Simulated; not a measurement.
# Ni4As4, PBE: a self-consistent calculation at fixed positions

Program: an electronic-structure code (development build), plane waves with its own PAW datasets. The cell is strained, with displaced atoms. It was generated, and needn't be a real material.

## Input

Lengths are in Å, energies in eV and positions fractional. Keys for the starting density, mixing and convergence are left out.

```yaml
crystal:
  lattice:
    - [5.256318, 3.010568, -0.051026]
    - [-1.822623, 3.132708, -0.014195]
    - [-0.025609, -0.037579, 5.000736]
  atoms:
    - { symbol: Ni, position: [0.993502, 0.987072, 0.998284] }
    - { symbol: Ni, position: [0.476454, 0.495541, 0.995389] }
    - { symbol: Ni, position: [0.012388, 0.990531, 0.502985] }
    - { symbol: Ni, position: [0.498692, 0.494005, 0.490133] }
    - { symbol: As, position: [0.166354, 0.507456, 0.249373] }
    - { symbol: As, position: [0.663174, 0.991742, 0.247466] }
    - { symbol: As, position: [0.338988, 0.978119, 0.756199] }
    - { symbol: As, position: [0.8327, 0.497559, 0.752238] }
kpoints:
  mp_grid: { grid: [3, 5, 4], shift: [0.0, 0.5, 0.5] }
magnetization:
  spin_polarized: false
scf:
  occupations: { method: fermi_dirac }
  lower_state_search: "off"
hamiltonian:
  pseudopotentials: { kind: paw }
  xc: pbe
basis:
  ecutwfc: 420
```

## Result

- Free energy: -42785.3937 eV per cell, -5348.1742 eV per atom (its zero depends on the PAW datasets)
- Energy extrapolated to zero smearing: -42785.3227 eV per cell
- Valence electrons: 132
- k-points at the start of the run: 30
- Spin: not polarised

Electrons near each atom are the smooth valence density's integral over a sphere (radii in Å: Ni 1.38, As 1.40). The spheres may overlap, only waves up to 11 Å⁻¹ are summed, and the values aren't ionic charges.

| Atom | Electrons |
|---|---|
| Ni 1 | 18.18 |
| Ni 2 | 18.25 |
| Ni 3 | 18.12 |
| Ni 4 | 18.17 |
| As 5 | 14.40 |
| As 6 | 14.29 |
| As 7 | 14.40 |
| As 8 | 14.30 |

Long-wave Fourier components of the smooth valence density, as the integral over the cell of the density times exp(-iG·r), in electrons:

| h k l | d, Å | Re | Im |
|---|---|---|---|
| 1 0 0 | 6.057 | -0.56 | -3.08 |
| 0 0 1 | 5.000 | 0.95 | -0.06 |
| 1 0 -1 | 3.888 | 0.23 | -1.20 |
| 1 0 1 | 3.825 | -0.34 | 0.33 |
| 0 1 0 | 3.624 | -0.17 | 3.58 |
| 1 -1 0 | 3.119 | 33.0 | -0.24 |
| 1 1 0 | 3.100 | 35.4 | 3.75 |
| 2 0 0 | 3.028 | 34.7 | 3.29 |
| 0 1 -1 | 2.946 | 0.59 | -0.28 |
| 0 1 1 | 2.923 | 0.04 | 1.24 |
| 1 1 -1 | 2.653 | -32.7 | 2.03 |
| 1 -1 -1 | 2.649 | -31.0 | 4.22 |
| 1 -1 1 | 2.644 | 30.3 | 1.64 |
| 1 1 1 | 2.617 | 31.2 | 4.29 |

This state isn't known to be the ground state. Spin polarisation was switched off, and a magnetic state may lie much lower.
